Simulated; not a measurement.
# Co2F4, PBE: a self-consistent calculation at fixed positions

Program: an electronic-structure code (development build), plane waves with its own PAW datasets. The cell is a known structure type with other elements put in, at an estimated volume. It was generated, and needn't be a real material.

## Input

Lengths are in Å, energies in eV and positions fractional. Keys for the starting density, mixing and convergence are left out.

```yaml
crystal:
  lattice:
    - [4.86509314, 0.0, 0.0]
    - [0.0, 4.86509314, 0.0]
    - [0.0, 0.0, 3.19807713]
  atoms:
    - { symbol: Co, position: [0.0, 0.0, 0.0], spin: 3.0 }
    - { symbol: Co, position: [0.5, 0.5, 0.5], spin: -3.0 }
    - { symbol: F, position: [0.304, 0.304, 0.0] }
    - { symbol: F, position: [0.696, 0.696, 0.0] }
    - { symbol: F, position: [0.804, 0.196, 0.5] }
    - { symbol: F, position: [0.196, 0.804, 0.5] }
kpoints:
  mp_grid: { grid: [4, 4, 6], shift: [0.5, 0.5, 0.0] }
magnetization:
  spin_polarized: true
scf:
  occupations: { method: fermi_dirac }
hamiltonian:
  pseudopotentials: { kind: paw }
  xc: pbe
basis:
  ecutwfc: 420
```

## Result

- Free energy: -13484.9468 eV per cell, -2247.4911 eV per atom (its zero depends on the PAW datasets)
- Energy extrapolated to zero smearing: -13484.9199 eV per cell
- Valence electrons: 62
- k-points at the start of the run: 24
- Spin: collinear
- Total spin moment of the cell: about 0.0 μB

Electrons near each atom are the smooth valence density's integral over a sphere (radii in Å: Co 1.39, F 0.96). The spheres may overlap, only waves up to 11 Å⁻¹ are summed, and the values aren't ionic charges. The spin moments are the program's own, from other spheres that don't overlap.

| Atom | Electrons | Spin moment, μB |
|---|---|---|
| Co 1 | 16.20 | 2.55 |
| Co 2 | 16.20 | -2.55 |
| F 3 | 6.71 | -0.03 |
| F 4 | 6.71 | -0.03 |
| F 5 | 6.71 | 0.03 |
| F 6 | 6.71 | 0.03 |

Long-wave Fourier components of the smooth valence density, as its integral over the cell times exp(-iG·r), in electrons:

| h k l | d, Å | Re | Im |
|---|---|---|---|
| 1 1 0 | 3.440 | 28.9 | 0.00 |
| 1 -1 0 | 3.440 | 28.9 | 0.00 |
| 0 1 1 | 2.672 | 16.5 | 0.00 |
| 0 1 -1 | 2.672 | 16.5 | 0.00 |
| 1 0 1 | 2.672 | 16.5 | 0.00 |
| 1 0 -1 | 2.672 | 16.5 | 0.00 |
| 0 2 0 | 2.433 | 7.36 | 0.00 |
| 2 0 0 | 2.433 | 7.36 | 0.00 |
| 1 1 1 | 2.342 | -16.4 | 0.00 |
| 1 1 -1 | 2.342 | -16.4 | 0.00 |
| 1 -1 1 | 2.342 | 16.4 | 0.00 |
| 1 -1 -1 | 2.342 | 16.4 | 0.00 |
| 1 2 0 | 2.176 | 10.3 | 0.00 |
| 1 -2 0 | 2.176 | -10.3 | 0.00 |

This state isn't known to be the ground state.
